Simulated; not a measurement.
# Ga2In4Se8, r2SCAN: a self-consistent calculation at fixed positions

Program: an electronic-structure code (development build), plane waves with its own PAW datasets. The cell is a known structure type with other elements put in, then strained and with its atoms displaced. It was generated, and needn't be a real material.

## Input

Lengths are in Å, energies in eV and positions fractional. Keys for the starting density, mixing and convergence are left out.

```yaml
crystal:
  lattice:
    - [-0.191049, 5.731059, 5.606571]
    - [5.199787, -0.020985, 5.436508]
    - [5.451042, 5.81225, -0.27224]
  atoms:
    - { symbol: Ga, position: [0.998957, 0.005685, 0.993894] }
    - { symbol: Ga, position: [0.24776, 0.2539, 0.248965] }
    - { symbol: In, position: [0.627157, 0.627528, 0.621577] }
    - { symbol: In, position: [0.126301, 0.615009, 0.632942] }
    - { symbol: In, position: [0.627406, 0.625216, 0.127545] }
    - { symbol: In, position: [0.627295, 0.127987, 0.619385] }
    - { symbol: Se, position: [0.386755, 0.385053, 0.398379] }
    - { symbol: Se, position: [0.429789, 0.854754, 0.85925] }
    - { symbol: Se, position: [0.387644, 0.395902, 0.816239] }
    - { symbol: Se, position: [0.852721, 0.430983, 0.848157] }
    - { symbol: Se, position: [0.825312, 0.391637, 0.390237] }
    - { symbol: Se, position: [0.851112, 0.863048, 0.85682] }
    - { symbol: Se, position: [0.395936, 0.824163, 0.395551] }
    - { symbol: Se, position: [0.855181, 0.859147, 0.429269] }
kpoints:
  mp_grid: { grid: [3, 3, 3], shift: [0.5, 0.0, 0.0] }
magnetization:
  spin_polarized: false
scf:
  occupations: { method: fermi_dirac }
  lower_state_search: "off"
hamiltonian:
  pseudopotentials: { kind: paw }
  xc: r2scan
basis:
  ecutwfc: 500
```

## Result

- Free energy: -73858.0448 eV per cell, -5275.5746 eV per atom (its zero depends on the PAW datasets)
- Energy extrapolated to zero smearing: -73857.9979 eV per cell
- Valence electrons: 206
- k-points at the start of the run: 14
- Spin: not polarised

Electrons near each atom are the smooth valence density's integral over a sphere (radii in Å: Ga 1.40, In 1.40, Se 1.40). The spheres may overlap, only waves up to 11 Å⁻¹ are summed, and the values aren't ionic charges.

| Atom | Electrons |
|---|---|
| Ga 1 | 11.63 |
| Ga 2 | 11.65 |
| In 3 | 11.66 |
| In 4 | 11.56 |
| In 5 | 11.50 |
| In 6 | 11.65 |
| Se 7 | 15.16 |
| Se 8 | 15.13 |
| Se 9 | 15.16 |
| Se 10 | 15.17 |
| Se 11 | 15.16 |
| Se 12 | 15.16 |
| Se 13 | 15.14 |
| Se 14 | 15.15 |

Long-wave Fourier components of the smooth valence density, as its integral over the cell times exp(-iG·r), in electrons:

| h k l | d, Å | Re | Im |
|---|---|---|---|
| 0 0 1 | 6.718 | -19.4 | 19.3 |
| 1 0 0 | 6.595 | -17.7 | 18.3 |
| 0 1 0 | 6.315 | -17.6 | 16.2 |
| 1 1 1 | 6.288 | -16.4 | -16.5 |
| 1 0 1 | 5.781 | 0.63 | -0.15 |
| 1 1 0 | 5.643 | -2.61 | -0.17 |
| 0 1 1 | 5.408 | 0.19 | 0.29 |
| 0 1 -1 | 4.074 | 26.3 | 2.30 |
| 1 0 -1 | 4.070 | 25.6 | -0.23 |
| 2 1 1 | 4.004 | 25.1 | 0.26 |
| 1 1 2 | 3.969 | 25.8 | 0.39 |
| 1 -1 0 | 3.930 | 25.6 | 3.28 |
| 1 2 1 | 3.758 | 23.6 | -0.15 |
| 1 0 2 | 3.510 | 14.5 | 17.8 |

This state isn't known to be the ground state.
